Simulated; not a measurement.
# Rh2Li2O4MnNbF6, r2SCAN: a self-consistent calculation at fixed positions

Program: an electronic-structure code (development build), plane waves with its own PAW datasets. The cell is a stack of two films. It was generated, and needn't be a real material.

## Input

Lengths are in Å, energies in eV and positions fractional. Keys for the starting density, mixing and convergence are left out.

```yaml
crystal:
  lattice:
    - [5.361042, 0.053963, -0.033841]
    - [2.290132, 5.029711, -0.05977]
    - [-0.052506, -0.076597, 8.375082]
  atoms:
    - { symbol: Rh, position: [0.745149, 0.306317, 0.09043] }
    - { symbol: Rh, position: [0.286976, 0.306026, 0.263357] }
    - { symbol: Li, position: [0.276485, 0.812226, 0.086204] }
    - { symbol: Li, position: [0.764816, 0.799375, 0.264728] }
    - { symbol: O, position: [0.519484, 0.04125, 0.089389] }
    - { symbol: O, position: [0.023312, 0.048879, 0.257911] }
    - { symbol: O, position: [0.001798, 0.579979, 0.089539] }
    - { symbol: O, position: [0.51025, 0.555984, 0.26314] }
    - { symbol: Mn, position: [0.395275, 0.201514, 0.742312] }
    - { symbol: Nb, position: [0.090792, 0.849493, 0.439984] }
    - { symbol: F, position: [0.679435, 0.055531, 0.543153] }
    - { symbol: F, position: [0.197152, 0.998968, 0.650669] }
    - { symbol: F, position: [0.662019, 0.86546, 0.884095] }
    - { symbol: F, position: [0.109857, 0.357703, 0.939163] }
    - { symbol: F, position: [0.596689, 0.425236, 0.82309] }
    - { symbol: F, position: [0.119582, 0.536434, 0.580393] }
kpoints:
  mp_grid: { grid: [4, 4, 2], shift: [0.5, 0.0, 0.0] }
magnetization:
  spin_polarized: false
scf:
  occupations: { method: cold, width: 0.0306 }
  lower_state_search: "off"
hamiltonian:
  pseudopotentials: { kind: paw }
  xc: r2scan
basis:
  ecutwfc: 500
```

## Result

- Free energy: -28830.1855 eV per cell, -1801.8866 eV per atom (its zero depends on the PAW datasets)
- Energy extrapolated to zero smearing: -28830.1869 eV per cell
- Valence electrons: 134
- k-points at the start of the run: 16
- Spin: not polarised

Electrons near each atom are the smooth valence density's integral over a sphere (radii in Å: Rh 1.40, Li 1.40, O 0.95, Mn 1.40, Nb 1.40, F 0.96). The spheres may overlap, only waves up to 11 Å⁻¹ are summed, and the values aren't ionic charges.

| Atom | Electrons |
|---|---|
| Rh 1 | 15.91 |
| Rh 2 | 16.02 |
| Li 3 | 2.91 |
| Li 4 | 3.25 |
| O 5 | 5.50 |
| O 6 | 5.76 |
| O 7 | 5.44 |
| O 8 | 5.59 |
| Mn 9 | 14.06 |
| Nb 10 | 11.44 |
| F 11 | 6.69 |
| F 12 | 6.72 |
| F 13 | 6.60 |
| F 14 | 6.65 |
| F 15 | 6.63 |
| F 16 | 6.70 |

Long-wave Fourier components of the smooth valence density, as its integral over the cell times exp(-iG·r), in electrons:

| h k l | d, Å | Re | Im |
|---|---|---|---|
| 0 0 1 | 8.374 | 9.63 | -12.4 |
| 0 1 0 | 5.006 | 2.56 | -28.5 |
| 1 0 0 | 4.857 | -5.51 | -11.7 |
| 1 1 0 | 4.590 | -8.31 | 18.0 |
| 0 1 -1 | 4.331 | -14.3 | -21.8 |
| 0 1 1 | 4.263 | -13.9 | -7.17 |
| 1 0 -1 | 4.208 | -10.4 | 29.7 |
| 1 0 1 | 4.194 | -8.86 | 8.07 |
| 0 0 2 | 4.187 | -12.3 | -13.2 |
| 1 1 -1 | 4.059 | -6.35 | 0.90 |
| 1 1 1 | 3.991 | -8.67 | -24.6 |
| 0 1 -2 | 3.240 | 12.5 | 19.4 |
| 0 1 2 | 3.183 | -6.84 | 15.1 |
| 1 0 -2 | 3.177 | 17.8 | 19.6 |

This state isn't known to be the ground state.
